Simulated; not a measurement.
# Sr3As3Na3, HSE06: a self-consistent calculation at fixed positions

Program: an electronic-structure code (development build), plane waves with its own PAW datasets. The cell matches entry 8104016 of the Crystallography Open Database, at 1.017 times its volume per atom.

## Input

Lengths are in Å, energies in eV and positions fractional. Keys for the starting density, mixing and convergence are left out.

```yaml
crystal:
  lattice:
    - [3.936296, 6.817862, 0.0]
    - [-3.936296, 6.817862, 0.0]
    - [0.0, 0.0, 4.610529]
  atoms:
    - { symbol: Sr, position: [0.58365, 0.41635, 0.5] }
    - { symbol: Sr, position: [0.41635, 0.0, 0.5] }
    - { symbol: Sr, position: [0.0, 0.58365, 0.5] }
    - { symbol: As, position: [0.0, 0.0, 0.5] }
    - { symbol: As, position: [0.33333, 0.33334, 0.0] }
    - { symbol: As, position: [0.66667, 0.66666, 0.0] }
    - { symbol: Na, position: [0.24098, 0.75902, 0.0] }
    - { symbol: Na, position: [0.75902, 0.0, 0.0] }
    - { symbol: Na, position: [0.0, 0.24098, 0.0] }
kpoints:
  mp_grid: { grid: [2, 2, 2], shift: [0, 0, 0] }
magnetization:
  spin_polarized: false
scf:
  occupations: { method: cold, width: 0.0189 }
hamiltonian:
  pseudopotentials: { kind: paw }
  xc: hse06
basis:
  ecutwfc: 420
```

## Result

The hybrid ran on the mesh above. Its free energy and density were then corrected to a 3×3×4 mesh, by adding the change that a PBE run showed between the two meshes.

- Free energy: -29680.5628 eV per cell, -3297.8403 eV per atom (its zero depends on the PAW datasets)
- Valence electrons: 102
- k-points at the start of the run: 4
- Spin: not polarised

Electrons near each atom are the smooth valence density's integral over a sphere (radii in Å: Sr 1.40, As 1.40, Na 1.40). The spheres may overlap, only waves up to 11 Å⁻¹ are summed, and the values aren't ionic charges.

| Atom | Electrons |
|---|---|
| Sr 1 | 7.99 |
| Sr 2 | 7.99 |
| Sr 3 | 7.99 |
| As 4 | 14.03 |
| As 5 | 14.04 |
| As 6 | 14.04 |
| Na 7 | 8.35 |
| Na 8 | 8.35 |
| Na 9 | 8.35 |

Long-wave Fourier components of the smooth valence density, as its integral over the cell times exp(-iG·r), in electrons:

| h k l | d, Å | Re | Im |
|---|---|---|---|
| 0 1 0 | 6.818 | 3.21 | 0.00 |
| 1 1 0 | 6.818 | 3.21 | 0.00 |
| 1 0 0 | 6.818 | 3.21 | 0.00 |
| 0 0 1 | 4.611 | 15.5 | 0.00 |
| 1 2 0 | 3.936 | 21.9 | 2.51 |
| 1 -1 0 | 3.936 | 21.9 | 2.51 |
| 2 1 0 | 3.936 | 21.9 | -2.51 |
| 0 1 1 | 3.819 | -11.0 | 0.00 |
| 0 1 -1 | 3.819 | -11.0 | 0.00 |
| 1 1 1 | 3.819 | -11.0 | 0.00 |
| 1 1 -1 | 3.819 | -11.0 | 0.00 |
| 1 0 1 | 3.819 | -11.0 | 0.00 |
| 1 0 -1 | 3.819 | -11.0 | 0.00 |
| 0 2 0 | 3.409 | 3.66 | 0.00 |

This state isn't known to be the ground state.
